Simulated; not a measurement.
# Ga6Zn4, a composed functional: a self-consistent calculation at fixed positions

Program: an electronic-structure code (development build), plane waves with its own PAW datasets. The cell is a known structure type with other elements put in, then strained and with its atoms displaced. It was generated, and needn't be a real material.

## Input

Lengths are in Å, energies in eV and positions fractional. Keys for the starting density, mixing and convergence are left out.

```yaml
crystal:
  lattice:
    - [6.304146, 0.02486, -0.027588]
    - [0.02486, 6.302302, 0.036541]
    - [-0.017605, 0.023318, 4.034575]
  atoms:
    - { symbol: Ga, position: [0.00833, 0.995891, 0.978898] }
    - { symbol: Ga, position: [0.504381, 0.50082, 0.50988] }
    - { symbol: Ga, position: [0.19861, 0.388846, 0.97957] }
    - { symbol: Ga, position: [0.622316, 0.19899, 0.999857] }
    - { symbol: Ga, position: [0.79869, 0.594288, 0.990952] }
    - { symbol: Ga, position: [0.376391, 0.82913, 0.999924] }
    - { symbol: Zn, position: [0.291437, 0.114107, 0.510575] }
    - { symbol: Zn, position: [0.893234, 0.298825, 0.498044] }
    - { symbol: Zn, position: [0.670108, 0.877429, 0.502818] }
    - { symbol: Zn, position: [0.117808, 0.700659, 0.490971] }
kpoints:
  mp_grid: { grid: [3, 3, 5], shift: [0.5, 0.0, 0.5] }
magnetization:
  spin_polarized: false
scf:
  occupations: { method: fermi_dirac }
  lower_state_search: "off"
hamiltonian:
  pseudopotentials: { kind: paw }
  xc: { exchange: { slater: 0.41, rpbe: 0.59 }, correlation: lyp }
basis:
  ecutwfc: 420
```

## Result

- Free energy: -35561.2891 eV per cell, -3556.1289 eV per atom (its zero depends on the PAW datasets)
- Energy extrapolated to zero smearing: -35561.2395 eV per cell
- Valence electrons: 126
- k-points at the start of the run: 23
- Spin: not polarised

Electrons near each atom are the smooth valence density's integral over a sphere (radii in Å: Ga 1.40, Zn 1.40). The spheres may overlap, only waves up to 11 Å⁻¹ are summed, and the values aren't ionic charges.

| Atom | Electrons |
|---|---|
| Ga 1 | 12.03 |
| Ga 2 | 12.01 |
| Ga 3 | 11.99 |
| Ga 4 | 11.99 |
| Ga 5 | 11.95 |
| Ga 6 | 12.07 |
| Zn 7 | 11.29 |
| Zn 8 | 11.21 |
| Zn 9 | 11.23 |
| Zn 10 | 11.21 |

Long-wave Fourier components of the smooth valence density, as its integral over the cell times exp(-iG·r), in electrons:

| h k l | d, Å | Re | Im |
|---|---|---|---|
| 1 0 0 | 6.304 | -1.04 | -1.84 |
| 0 1 0 | 6.302 | -0.04 | -1.04 |
| 1 1 0 | 4.475 | 1.45 | -5.29 |
| 1 -1 0 | 4.439 | -1.25 | -1.94 |
| 0 0 1 | 4.034 | 2.87 | 4.11 |
| 0 1 1 | 3.416 | 4.93 | -1.57 |
| 1 0 -1 | 3.412 | 3.46 | 0.01 |
| 1 0 1 | 3.385 | 5.17 | 1.08 |
| 0 1 -1 | 3.380 | 2.67 | -1.63 |
| 2 0 0 | 3.152 | -5.44 | -4.94 |
| 0 2 0 | 3.151 | -1.49 | 3.22 |
| 1 -1 -1 | 3.007 | -2.33 | -6.61 |
| 1 1 1 | 2.999 | 0.50 | 0.56 |
| 1 1 -1 | 2.993 | -0.25 | 1.51 |

This state isn't known to be the ground state.
